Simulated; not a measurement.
# Hf2Ir2Cl2, PBE0: a self-consistent calculation at fixed positions

Program: an electronic-structure code (development build), plane waves with its own PAW datasets. The cell is a known structure type with other elements put in, at an estimated volume. It was generated, and needn't be a real material.

## Input

Lengths are in Å, energies in eV and positions fractional. Keys for the starting density, mixing and convergence are left out.

```yaml
crystal:
  lattice:
    - [4.091094, 0.0, 0.0]
    - [0.0, 4.091094, 0.0]
    - [0.0, 0.0, 6.9259]
  atoms:
    - { symbol: Hf, position: [0.0, 0.5, 0.18] }
    - { symbol: Hf, position: [0.5, 0.0, 0.82] }
    - { symbol: Ir, position: [0.0, 0.0, 0.0], spin: 1.0 }
    - { symbol: Ir, position: [0.5, 0.5, 0.0], spin: 1.0 }
    - { symbol: Cl, position: [0.0, 0.5, 0.64] }
    - { symbol: Cl, position: [0.5, 0.0, 0.36] }
kpoints:
  mp_grid: { grid: [3, 3, 2], shift: [0, 0, 0] }
magnetization:
  spin_polarized: true
scf:
  occupations: { method: fermi_dirac }
hamiltonian:
  pseudopotentials: { kind: paw }
  xc: pbe0
basis:
  ecutwfc: 420
```

## Result

The hybrid ran on the mesh above. Its free energy and density were then corrected to a 5×5×3 mesh, by adding the change that a PBE run showed between the two meshes.

- Free energy: -57469.5657 eV per cell, -9578.2609 eV per atom (its zero depends on the PAW datasets)
- Valence electrons: 100
- k-points at the start of the run: 6
- Spin: collinear
- Total spin moment of the cell: about -0.1 μB

Electrons near each atom are the smooth valence density's integral over a sphere (radii in Å: Hf 1.40, Ir 1.40, Cl 1.28). The spheres may overlap, only waves up to 11 Å⁻¹ are summed, and the values aren't ionic charges. The spin moments are the program's own, from other spheres that don't overlap.

| Atom | Electrons | Spin moment, μB |
|---|---|---|
| Hf 1 | 24.66 | -0.04 |
| Hf 2 | 24.66 | -0.04 |
| Ir 3 | 16.78 | 0.07 |
| Ir 4 | 16.78 | 0.07 |
| Cl 5 | 6.22 | 0.00 |
| Cl 6 | 6.22 | 0.00 |

Long-wave Fourier components of the smooth valence density, as its integral over the cell times exp(-iG·r), in electrons:

| h k l | d, Å | Re | Im |
|---|---|---|---|
| 0 0 1 | 6.926 | 43.0 | 0.00 |
| 0 1 1 | 3.522 | 0.00 | 27.8 |
| 0 1 -1 | 3.522 | 0.00 | -27.8 |
| 1 0 1 | 3.522 | 0.00 | -27.8 |
| 1 0 -1 | 3.522 | 0.00 | 27.8 |
| 0 0 2 | 3.463 | -2.57 | 0.00 |
| 1 1 0 | 2.893 | -21.3 | 0.00 |
| 1 -1 0 | 2.893 | -21.3 | 0.00 |
| 1 1 1 | 2.669 | 7.65 | 0.00 |
| 1 1 -1 | 2.669 | 7.65 | 0.00 |
| 1 -1 1 | 2.669 | 7.65 | 0.00 |
| 1 -1 -1 | 2.669 | 7.65 | 0.00 |
| 0 1 2 | 2.643 | 0.00 | 30.4 |
| 0 1 -2 | 2.643 | 0.00 | -30.4 |

A later search on this cell and these settings reached a state 1.7 meV per atom lower, so the state above isn't the ground state.
